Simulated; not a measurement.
# ReK2Br6, a composed functional: a self-consistent calculation at fixed positions

Program: an electronic-structure code (development build), plane waves with its own PAW datasets. The cell is a known structure type with other elements put in, then strained and with its atoms displaced. It was generated, and needn't be a real material.

## Input

Lengths are in Å, energies in eV and positions fractional. Keys for the starting density, mixing and convergence are left out.

```yaml
crystal:
  lattice:
    - [-0.028965, 4.912142, 5.125351]
    - [5.31286, -0.20104, 5.297426]
    - [5.196762, 4.968118, -0.084942]
  atoms:
    - { symbol: Re, position: [0.996158, 0.005272, 0.988816] }
    - { symbol: K, position: [0.257882, 0.241375, 0.244199] }
    - { symbol: K, position: [0.752525, 0.749881, 0.742232] }
    - { symbol: Br, position: [0.767729, 0.236812, 0.237712] }
    - { symbol: Br, position: [0.241449, 0.755572, 0.250944] }
    - { symbol: Br, position: [0.253075, 0.759677, 0.747551] }
    - { symbol: Br, position: [0.756745, 0.25144, 0.761547] }
    - { symbol: Br, position: [0.245526, 0.233945, 0.770916] }
    - { symbol: Br, position: [0.764962, 0.760095, 0.250193] }
kpoints:
  mp_grid: { grid: [3, 3, 3], shift: [0.0, 0.5, 0.5] }
magnetization:
  spin_polarized: false
scf:
  occupations: { method: fermi_dirac }
  lower_state_search: "off"
hamiltonian:
  pseudopotentials: { kind: paw }
  xc:
    exchange: { pbe: { weight: 1.0, kappa: 1.25, mu: 0.1867 } }
    correlation: lda
basis:
  ecutwfc: 420
```

## Result

- Free energy: -30877.8300 eV per cell, -3430.8700 eV per atom (its zero depends on the PAW datasets)
- Energy extrapolated to zero smearing: -30877.6708 eV per cell
- Valence electrons: 75
- k-points at the start of the run: 14
- Spin: not polarised

Electrons near each atom are the smooth valence density's integral over a sphere (radii in Å: Re 1.40, K 1.40, Br 1.40). The spheres may overlap, only waves up to 11 Å⁻¹ are summed, and the values aren't ionic charges.

| Atom | Electrons |
|---|---|
| Re 1 | 13.56 |
| K 2 | 7.79 |
| K 3 | 7.79 |
| Br 4 | 6.16 |
| Br 5 | 6.15 |
| Br 6 | 6.14 |
| Br 7 | 6.23 |
| Br 8 | 6.16 |
| Br 9 | 6.16 |

Long-wave Fourier components of the smooth valence density, as the integral over the cell of the density times exp(-iG·r), in electrons:

| h k l | d, Å | Re | Im |
|---|---|---|---|
| 0 1 0 | 6.177 | 15.0 | -0.33 |
| 0 0 1 | 5.996 | 13.9 | 0.76 |
| 1 0 0 | 5.908 | 14.0 | 0.19 |
| 1 1 1 | 5.859 | 14.7 | 0.56 |
| 0 1 1 | 5.267 | 8.48 | -2.30 |
| 1 1 0 | 5.248 | 8.51 | -0.63 |
| 1 0 1 | 5.035 | 8.16 | 0.11 |
| 1 2 1 | 3.747 | 13.8 | 0.92 |
| 0 1 -1 | 3.727 | 13.7 | -2.31 |
| 1 -1 0 | 3.691 | 13.6 | -0.15 |
| 1 0 -1 | 3.689 | 13.6 | -0.39 |
| 1 1 2 | 3.590 | 13.3 | 1.55 |
| 2 1 1 | 3.546 | 13.5 | 1.56 |
| 1 2 0 | 3.221 | 7.40 | -0.42 |

This state isn't known to be the ground state.
